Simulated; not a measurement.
# Co2N2, a composed functional: a self-consistent calculation at fixed positions

Program: an electronic-structure code (development build), plane waves with its own PAW datasets. The cell is a known structure type with other elements put in, at an estimated volume. It was generated, and needn't be a real material.

## Input

Lengths are in Å, energies in eV and positions fractional. Keys for the starting density, mixing and convergence are left out.

```yaml
crystal:
  lattice:
    - [2.053175, 4.10635, 2.053175]
    - [2.053175, 0.0, 2.053175]
    - [-2.053175, 0.0, 2.053175]
  atoms:
    - { symbol: Co, position: [0.0, 0.5, 0.5], spin: 3.0 }
    - { symbol: Co, position: [0.5, 0.5, 0.0], spin: 3.0 }
    - { symbol: "N", position: [0.0, 0.0, 0.0] }
    - { symbol: "N", position: [0.5, 0.0, 0.5] }
kpoints:
  mp_grid: { grid: [5, 7, 6], shift: [0.0, 0.0, 0.5] }
magnetization:
  spin_polarized: true
scf:
  occupations: { method: fermi_dirac }
hamiltonian:
  pseudopotentials: { kind: paw }
  xc: { exchange: pbe, correlation: pbe }
basis:
  ecutwfc: 420
```

## Result

- Free energy: -11018.2284 eV per cell, -2754.5571 eV per atom (its zero depends on the PAW datasets)
- Energy extrapolated to zero smearing: -11018.1413 eV per cell
- Valence electrons: 44
- k-points at the start of the run: 54
- Spin: collinear
- Total spin moment of the cell: about 0.3 μB

Electrons near each atom are the smooth valence density's integral over a sphere (radii in Å: Co 1.39, N 1.02). The spheres may overlap, only waves up to 11 Å⁻¹ are summed, and the values aren't ionic charges. The spin moments are the program's own, from other spheres that don't overlap.

| Atom | Electrons | Spin moment, μB |
|---|---|---|
| Co 1 | 17.18 | 0.12 |
| Co 2 | 17.18 | 0.12 |
| N 3 | 4.88 | 0.02 |
| N 4 | 4.88 | 0.02 |

Long-wave Fourier components of the smooth valence density, as its integral over the cell times exp(-iG·r), in electrons:

| h k l | d, Å | Re | Im |
|---|---|---|---|
| 0 1 0 | 2.371 | -16.6 | 0.00 |
| 1 0 1 | 2.371 | -16.6 | 0.00 |
| 1 0 -1 | 2.371 | -16.6 | 0.00 |
| 2 1 0 | 2.371 | -16.6 | 0.00 |
| 1 1 1 | 2.053 | 23.8 | 0.00 |
| 1 1 -1 | 2.053 | 23.8 | 0.00 |
| 2 0 0 | 2.053 | 23.8 | 0.00 |
| 0 0 2 | 1.452 | 15.4 | 0.00 |
| 1 -1 1 | 1.452 | 15.4 | 0.00 |
| 1 -1 -1 | 1.452 | 15.4 | 0.00 |
| 2 2 0 | 1.452 | 15.4 | 0.00 |
| 3 1 1 | 1.452 | 15.5 | 0.00 |
| 3 1 -1 | 1.452 | 15.5 | 0.00 |
| 0 1 2 | 1.238 | -9.66 | 0.00 |

This state isn't known to be the ground state.
